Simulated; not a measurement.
# I2Au4NdRh2Ge2, a composed functional: a self-consistent calculation at fixed positions

Program: an electronic-structure code (development build), plane waves with its own PAW datasets. The cell is a stack of two films. It was generated, and needn't be a real material.

## Input

Lengths are in Å, energies in eV and positions fractional. Keys for the starting density, mixing and convergence are left out.

```yaml
crystal:
  lattice:
    - [6.035796, -0.069545, -0.028701]
    - [2.95711, 5.348158, -0.017917]
    - [-0.039187, -0.00557, 8.258692]
  atoms:
    - { symbol: I, position: [0.813481, 0.761446, 0.099274] }
    - { symbol: I, position: [0.158444, 0.080229, 0.247685] }
    - { symbol: Au, position: [0.62353, 0.607006, 0.470648] }
    - { symbol: Au, position: [0.66684, 0.098785, 0.479744] }
    - { symbol: Au, position: [0.156938, 0.610765, 0.48754] }
    - { symbol: Au, position: [0.486063, 0.456763, 0.184513] }
    - { symbol: Nd, position: [0.068807, 0.806159, 0.862778] }
    - { symbol: Rh, position: [0.096245, 0.321697, 0.702839] }
    - { symbol: Rh, position: [0.624752, 0.336052, 0.695207] }
    - { symbol: Ge, position: [0.481973, 0.060845, 0.866277] }
    - { symbol: Ge, position: [0.73947, 0.562722, 0.861291] }
kpoints:
  mp_grid: { grid: [4, 4, 2], shift: [0.0, 0.0, 0.0] }
magnetization:
  spin_polarized: false
scf:
  occupations: { method: cold, width: 0.1462 }
  lower_state_search: "off"
hamiltonian:
  pseudopotentials: { kind: paw }
  xc:
    exchange: { pbe: { weight: 1.0, kappa: 0.629, mu: 0.1765 } }
    correlation: { pbe: { weight: 1.0, beta: 0.044 } }
basis:
  ecutwfc: 420
```

## Result

- Free energy: -95932.3949 eV per cell, -8721.1268 eV per atom (its zero depends on the PAW datasets)
- Energy extrapolated to zero smearing: -95932.3485 eV per cell
- Valence electrons: 186
- k-points at the start of the run: 20
- Spin: not polarised

Electrons near each atom are the smooth valence density's integral over a sphere (radii in Å: I 1.40, Au 1.40, Nd 1.40, Rh 1.40, Ge 1.40). The spheres may overlap, only waves up to 11 Å⁻¹ are summed, and the values aren't ionic charges.

| Atom | Electrons |
|---|---|
| I 1 | 15.29 |
| I 2 | 14.98 |
| Au 3 | 17.77 |
| Au 4 | 17.91 |
| Au 5 | 17.71 |
| Au 6 | 17.66 |
| Nd 7 | 11.59 |
| Rh 8 | 16.19 |
| Rh 9 | 16.66 |
| Ge 10 | 12.84 |
| Ge 11 | 13.35 |

Long-wave Fourier components of the smooth valence density, as its integral over the cell times exp(-iG·r), in electrons:

| h k l | d, Å | Re | Im |
|---|---|---|---|
| 0 0 1 | 8.258 | -17.4 | 11.5 |
| 0 1 0 | 5.382 | -24.3 | -1.70 |
| 1 0 0 | 5.316 | -15.2 | 19.8 |
| 1 1 0 | 5.213 | 2.19 | 9.52 |
| 0 1 -1 | 4.512 | -2.09 | 19.3 |
| 0 1 1 | 4.506 | 27.3 | 4.74 |
| 1 0 -1 | 4.485 | 14.6 | -3.89 |
| 1 0 1 | 4.454 | -3.75 | 6.25 |
| 1 1 -1 | 4.426 | -14.9 | 4.66 |
| 1 1 1 | 4.391 | -15.3 | -20.8 |
| 0 0 2 | 4.129 | -2.20 | 3.55 |
| 0 1 -2 | 3.278 | 12.5 | 19.7 |
| 0 1 2 | 3.274 | -14.1 | 48.7 |
| 1 0 -2 | 3.273 | -4.66 | 22.3 |

This state isn't known to be the ground state.
